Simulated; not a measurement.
# H2Pt2Zr2, r2SCAN +U: a self-consistent calculation at fixed positions

Program: an electronic-structure code (development build), plane waves with its own PAW datasets. The cell is a known structure type with other elements put in, at an estimated volume. It was generated, and needn't be a real material.

## Input

Lengths are in Å, energies in eV and positions fractional. Keys for the starting density, mixing and convergence are left out.

```yaml
crystal:
  lattice:
    - [3.497097, 0.0, 0.0]
    - [1.748548, -5.355741, 0.0]
    - [0.0, 0.0, -4.21999]
  atoms:
    - { symbol: H, position: [0.2152, 0.5696, 0.75] }
    - { symbol: H, position: [0.7848, 0.4304, 0.25] }
    - { symbol: Pt, position: [0.571, 0.858, 0.75] }
    - { symbol: Pt, position: [0.429, 0.142, 0.25] }
    - { symbol: Zr, position: [0.86, 0.28, 0.75] }
    - { symbol: Zr, position: [0.14, 0.72, 0.25] }
kpoints:
  mp_grid: { grid: [5, 4, 4], shift: [0.5, 0.5, 0.0] }
magnetization:
  spin_polarized: false
scf:
  occupations: { method: fermi_dirac }
  lower_state_search: "off"
hamiltonian:
  pseudopotentials: { kind: paw }
  xc: r2scan
  hubbard:
    projectors: all-electron-ortho-atomic
    sites: [{ species: Pt, l: d, u_eff: 7.92 }]
basis:
  ecutwfc: 500
```

## Result

- Free energy: -33493.7732 eV per cell, -5582.2955 eV per atom (its zero depends on the PAW datasets)
- Energy extrapolated to zero smearing: -33493.7241 eV per cell
- Valence electrons: 62
- k-points at the start of the run: 30
- Spin: not polarised

Electrons near each atom are the smooth valence density's integral over a sphere (radii in Å: H 0.66, Pt 1.40, Zr 1.40). The spheres may overlap, only waves up to 11 Å⁻¹ are summed, and the values aren't ionic charges.

| Atom | Electrons |
|---|---|
| H 1 | 0.64 |
| H 2 | 0.64 |
| Pt 3 | 17.50 |
| Pt 4 | 17.50 |
| Zr 5 | 9.89 |
| Zr 6 | 9.89 |

Eigenvalues of the Hubbard occupation matrices (for one spin):

- Pt 3 5d: 0.91 0.93 0.93 0.93 0.94
- Pt 4 5d: 0.91 0.93 0.93 0.93 0.94

Long-wave Fourier components of the smooth valence density, as its integral over the cell times exp(-iG·r), in electrons:

| h k l | d, Å | Re | Im |
|---|---|---|---|
| 0 1 0 | 5.356 | 14.2 | 0.00 |
| 1 0 0 | 3.324 | -13.1 | 0.00 |
| 1 1 0 | 3.324 | -13.1 | 0.00 |
| 0 1 1 | 3.315 | -6.49 | 0.00 |
| 0 1 -1 | 3.315 | 6.49 | 0.00 |
| 0 2 0 | 2.678 | -12.8 | 0.00 |
| 1 0 1 | 2.611 | -14.5 | 0.00 |
| 1 0 -1 | 2.611 | 14.5 | 0.00 |
| 1 1 1 | 2.611 | 14.5 | 0.00 |
| 1 1 -1 | 2.611 | -14.5 | 0.00 |
| 1 2 0 | 2.498 | -12.8 | 0.00 |
| 1 -1 0 | 2.498 | -12.8 | 0.00 |
| 0 2 1 | 2.261 | -17.5 | 0.00 |
| 0 2 -1 | 2.261 | 17.5 | 0.00 |

This state isn't known to be the ground state.
